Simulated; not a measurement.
# N2BiPd3, PBE +U: a self-consistent calculation at fixed positions

Program: an electronic-structure code (development build), plane waves with its own PAW datasets. The cell is a crystal's, with a point defect. It was generated, and needn't be a real material.

## Input

Lengths are in Å, energies in eV and positions fractional. Keys for the starting density, mixing and convergence are left out.

```yaml
crystal:
  lattice:
    - [3.068061, 0.019173, -0.031898]
    - [0.033205, 5.251443, -0.011936]
    - [-0.050969, -0.011013, 4.915047]
  atoms:
    - { symbol: "N", position: [0.012214, 0.001783, 0.00229] }
    - { symbol: "N", position: [0.507175, 0.491419, 0.511224] }
    - { symbol: Bi, position: [0.006442, 0.355647, 0.243865] }
    - { symbol: Pd, position: [0.510841, 0.145022, 0.746674], spin: 1.0 }
    - { symbol: Pd, position: [0.998382, 0.65219, 0.755209], spin: 1.0 }
    - { symbol: Pd, position: [0.506658, 0.849634, 0.25666], spin: 1.0 }
kpoints:
  mp_grid: { grid: [6, 4, 4], shift: [0.5, 0.0, 0.0] }
magnetization:
  spin_polarized: true
scf:
  occupations: { method: cold, width: 0.12 }
hamiltonian:
  pseudopotentials: { kind: paw }
  xc: pbe
  hubbard:
    projectors: all-electron-ortho-atomic
    sites: [{ species: Pd, l: d, u_eff: 2.53 }]
    double_counting: amf
basis:
  ecutwfc: 420
```

## Result

- Free energy: -34076.9494 eV per cell, -5679.4916 eV per atom (its zero depends on the PAW datasets)
- Energy extrapolated to zero smearing: -34076.9499 eV per cell
- Valence electrons: 79
- k-points at the start of the run: 48
- Spin: collinear, with every site's spin moment under 0.01 μB

Electrons near each atom are the smooth valence density's integral over a sphere (radii in Å: N 1.02, Bi 1.40, Pd 1.40). The spheres may overlap, only waves up to 11 Å⁻¹ are summed, and the values aren't ionic charges.

| Atom | Electrons |
|---|---|
| N 1 | 4.89 |
| N 2 | 4.98 |
| Bi 3 | 13.16 |
| Pd 4 | 17.48 |
| Pd 5 | 17.45 |
| Pd 6 | 17.44 |

Long-wave Fourier components of the smooth valence density, as its integral over the cell times exp(-iG·r), in electrons:

| h k l | d, Å | Re | Im |
|---|---|---|---|
| 0 1 0 | 5.251 | 2.37 | 3.37 |
| 0 0 1 | 4.914 | -0.01 | 3.98 |
| 0 1 -1 | 3.596 | 3.47 | 1.80 |
| 0 1 1 | 3.580 | 9.47 | -1.85 |
| 1 0 0 | 3.067 | -3.77 | 0.99 |
| 1 1 0 | 2.663 | -16.9 | 3.51 |
| 1 -1 0 | 2.634 | -16.5 | -2.62 |
| 1 0 -1 | 2.627 | 7.86 | -3.79 |
| 0 2 0 | 2.626 | -4.96 | -3.17 |
| 1 0 1 | 2.578 | 6.41 | 3.00 |
| 0 0 2 | 2.457 | -29.6 | 0.11 |
| 1 1 -1 | 2.361 | 26.8 | 0.85 |
| 1 -1 -1 | 2.337 | -26.6 | 2.67 |
| 1 1 1 | 2.322 | -26.4 | -1.06 |

This state isn't known to be the ground state.
